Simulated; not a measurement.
# O3PbTi, HSE06: a self-consistent calculation at fixed positions

Program: an electronic-structure code (development build), plane waves with its own PAW datasets. The cell is strained, with displaced atoms. It was generated, and needn't be a real material.

## Input

Lengths are in Å, energies in eV and positions fractional. Keys for the starting density, mixing and convergence are left out.

```yaml
crystal:
  lattice:
    - [3.84315988, 0.00061614, 0.00800568]
    - [0.00061614, 3.86401088, 0.0052026]
    - [0.00847918, 0.00551031, 4.07831763]
  atoms:
    - { symbol: O, position: [0.50844074, 0.99458971, 0.59326275] }
    - { symbol: O, position: [0.00279872, 0.50416153, 0.59999236] }
    - { symbol: O, position: [0.50923526, 0.50755181, 0.13710502] }
    - { symbol: Pb, position: [0.00433368, 0.00659114, 0.98495295] }
    - { symbol: Ti, position: [0.5148119, 0.48617703, 0.51738505], spin: 1.0 }
kpoints:
  mp_grid: { grid: [3, 3, 3], shift: [0, 0, 0] }
magnetization:
  spin_polarized: true
scf:
  occupations: { method: gaussian, width: 0.0105 }
hamiltonian:
  pseudopotentials: { kind: paw }
  xc: hse06
basis:
  ecutwfc: 420
```

## Result

The hybrid ran on the mesh above. Its free energy and density were then corrected to a 5×5×5 mesh, by adding the change that a PBE run showed between the two meshes.

- Free energy: -16114.1360 eV per cell, -3222.8272 eV per atom (its zero depends on the PAW datasets)
- Valence electrons: 44
- k-points at the start of the run: 14
- Spin: collinear, with every site's spin moment under 0.01 μB

Electrons near each atom are the smooth valence density's integral over a sphere (radii in Å: O 0.95, Pb 1.40, Ti 1.40). The spheres may overlap, only waves up to 11 Å⁻¹ are summed, and the values aren't ionic charges.

| Atom | Electrons |
|---|---|
| O 1 | 5.78 |
| O 2 | 5.79 |
| O 3 | 5.96 |
| Pb 4 | 11.84 |
| Ti 5 | 13.05 |

Long-wave Fourier components of the smooth valence density, as the integral over the cell of the density times exp(-iG·r), in electrons:

| h k l | d, Å | Re | Im |
|---|---|---|---|
| 0 0 1 | 4.078 | -4.40 | 3.80 |
| 0 1 0 | 3.864 | -4.30 | -0.57 |
| 1 0 0 | 3.843 | -4.28 | 1.02 |
| 0 1 1 | 2.809 | 10.9 | 3.25 |
| 1 0 1 | 2.803 | 11.0 | 2.54 |
| 0 1 -1 | 2.801 | 10.6 | -2.81 |
| 1 0 -1 | 2.791 | 10.9 | -4.11 |
| 1 1 0 | 2.725 | 9.05 | -0.69 |
| 1 -1 0 | 2.724 | 8.99 | -0.82 |
| 1 1 1 | 2.271 | 7.57 | -6.53 |
| 1 -1 1 | 2.267 | 7.96 | -4.97 |
| 1 -1 -1 | 2.264 | 8.10 | 6.59 |
| 1 1 -1 | 2.261 | 8.28 | 4.99 |
| 0 0 2 | 2.039 | 10.8 | -9.27 |

This state isn't known to be the ground state. A hybrid can settle in a wrong state on a partly filled d or f shell, so these values are doubtful.
